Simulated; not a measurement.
# As2TlMn2, r2SCAN: a self-consistent calculation at fixed positions

Program: an electronic-structure code (development build), plane waves with its own PAW datasets. The cell is a known structure type with other elements put in, at an estimated volume. It was generated, and needn't be a real material.

## Input

Lengths are in Å, energies in eV and positions fractional. Keys for the starting density, mixing and convergence are left out.

```yaml
crystal:
  lattice:
    - [2.096684, 3.631562, 0.0]
    - [-2.096684, 3.631562, 0.0]
    - [0.0, 0.0, 7.067198]
  atoms:
    - { symbol: As, position: [0.3333, 0.3334, 0.26] }
    - { symbol: As, position: [0.6667, 0.6666, 0.74] }
    - { symbol: Tl, position: [0.0, 0.0, 0.0] }
    - { symbol: Mn, position: [0.3333, 0.3334, 0.62] }
    - { symbol: Mn, position: [0.6667, 0.6666, 0.38] }
kpoints:
  mp_grid: { grid: [5, 5, 3], shift: [0.0, 0.0, 0.0] }
magnetization:
  spin_polarized: false
scf:
  occupations: { method: gaussian, width: 0.0127 }
  lower_state_search: "off"
hamiltonian:
  pseudopotentials: { kind: paw }
  xc: r2scan
basis:
  ecutwfc: 500
```

## Result

- Free energy: -28992.1380 eV per cell, -5798.4276 eV per atom (its zero depends on the PAW datasets)
- Energy extrapolated to zero smearing: -28992.1377 eV per cell
- Valence electrons: 73
- k-points at the start of the run: 24
- Spin: not polarised

Electrons near each atom are the smooth valence density's integral over a sphere (radii in Å: As 1.40, Tl 1.40, Mn 1.40). The spheres may overlap, only waves up to 11 Å⁻¹ are summed, and the values aren't ionic charges.

| Atom | Electrons |
|---|---|
| As 1 | 14.13 |
| As 2 | 14.13 |
| Tl 3 | 11.26 |
| Mn 4 | 14.26 |
| Mn 5 | 14.26 |

Long-wave Fourier components of the smooth valence density, as its integral over the cell times exp(-iG·r), in electrons:

| h k l | d, Å | Re | Im |
|---|---|---|---|
| 0 0 1 | 7.067 | -10.6 | 0.00 |
| 0 1 0 | 3.632 | -14.5 | 0.00 |
| 1 0 0 | 3.632 | -14.5 | 0.00 |
| 1 1 0 | 3.632 | -14.5 | 0.00 |
| 0 0 2 | 3.534 | -12.4 | 0.00 |
| 0 1 1 | 3.230 | 10.7 | 0.00 |
| 0 1 -1 | 3.230 | 21.4 | 0.00 |
| 1 0 1 | 3.230 | 10.6 | 0.00 |
| 1 0 -1 | 3.230 | 21.4 | 0.00 |
| 1 1 1 | 3.230 | 21.4 | 0.00 |
| 1 1 -1 | 3.230 | 10.6 | 0.00 |
| 0 1 2 | 2.533 | -0.09 | 0.00 |
| 0 1 -2 | 2.533 | 27.8 | 0.00 |
| 1 0 2 | 2.533 | -0.11 | 0.00 |

This state isn't known to be the ground state.
